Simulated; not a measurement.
# Ir4B4Se2, PBE with spin-orbit coupling: a self-consistent calculation at fixed positions

Program: an electronic-structure code (development build), plane waves with its own PAW datasets. The cell is a known structure type with other elements put in, at an estimated volume. It was generated, and needn't be a real material.

## Input

Lengths are in Å, energies in eV and positions fractional. Keys for the starting density, mixing and convergence are left out.

```yaml
crystal:
  lattice:
    - [0.0, 4.593015, 2.85654]
    - [0.0, -4.593015, 2.85654]
    - [5.38029, 0.0, -2.85654]
  atoms:
    - { symbol: Ir, position: [0.74763, 0.49763, 0.99526] }
    - { symbol: Ir, position: [0.00237, 0.75237, 0.50474] }
    - { symbol: Ir, position: [0.25237, 0.50237, 0.00474] }
    - { symbol: Ir, position: [0.99763, 0.24763, 0.49526] }
    - { symbol: B, position: [0.696, 0.804, 0.25] }
    - { symbol: B, position: [0.054, 0.446, 0.25] }
    - { symbol: B, position: [0.304, 0.196, 0.75] }
    - { symbol: B, position: [0.946, 0.554, 0.75] }
    - { symbol: Se, position: [0.375, 0.125, 0.25] }
    - { symbol: Se, position: [0.625, 0.875, 0.75] }
kpoints:
  mp_grid: { grid: [4, 4, 4], shift: [0.0, 0.0, 0.0] }
magnetization:
  noncollinear: true
  spin_orbit: true
scf:
  occupations: { method: fermi_dirac }
hamiltonian:
  pseudopotentials: { kind: paw_fr }
  xc: pbe
total_charge: 2
basis:
  ecutwfc: 420
```

## Result

- Free energy: -59458.2442 eV per cell, -5945.8244 eV per atom (its zero depends on the PAW datasets)
- Energy extrapolated to zero smearing: -59458.1681 eV per cell
- Valence electrons: 110
- k-points at the start of the run: 18
- Spin: spinor wavefunctions, with every site's spin moment under 0.01 μB

Electrons near each atom are the smooth valence density's integral over a sphere (radii in Å: Ir 1.40, B 1.15, Se 1.40). The spheres may overlap, only waves up to 11 Å⁻¹ are summed, and the values aren't ionic charges.

| Atom | Electrons |
|---|---|
| Ir 1 | 16.24 |
| Ir 2 | 16.24 |
| Ir 3 | 16.24 |
| Ir 4 | 16.24 |
| B 5 | 3.13 |
| B 6 | 3.13 |
| B 7 | 3.13 |
| B 8 | 3.13 |
| Se 9 | 14.40 |
| Se 10 | 14.40 |

Long-wave Fourier components of the smooth valence density, as its integral over the cell times exp(-iG·r), in electrons:

| h k l | d, Å | Re | Im |
|---|---|---|---|
| 0 1 0 | 4.423 | -9.74 | 0.00 |
| 0 1 -1 | 4.423 | -9.74 | 0.00 |
| 1 0 0 | 4.423 | 9.74 | 0.00 |
| 1 0 -1 | 4.423 | -9.74 | 0.00 |
| 1 -1 1 | 3.493 | -17.8 | 0.00 |
| 1 -1 -1 | 3.493 | 17.8 | 0.00 |
| 0 1 1 | 2.884 | -33.0 | 0.00 |
| 0 1 -2 | 2.884 | -33.0 | 0.00 |
| 1 0 1 | 2.884 | -33.0 | 0.00 |
| 1 0 -2 | 2.884 | 33.0 | 0.00 |
| 0 0 2 | 2.690 | 10.9 | 0.00 |
| 1 -2 0 | 2.618 | -0.06 | 0.00 |
| 1 -2 1 | 2.618 | 0.06 | 0.00 |
| 2 -1 0 | 2.618 | 0.06 | 0.00 |

This state isn't known to be the ground state.
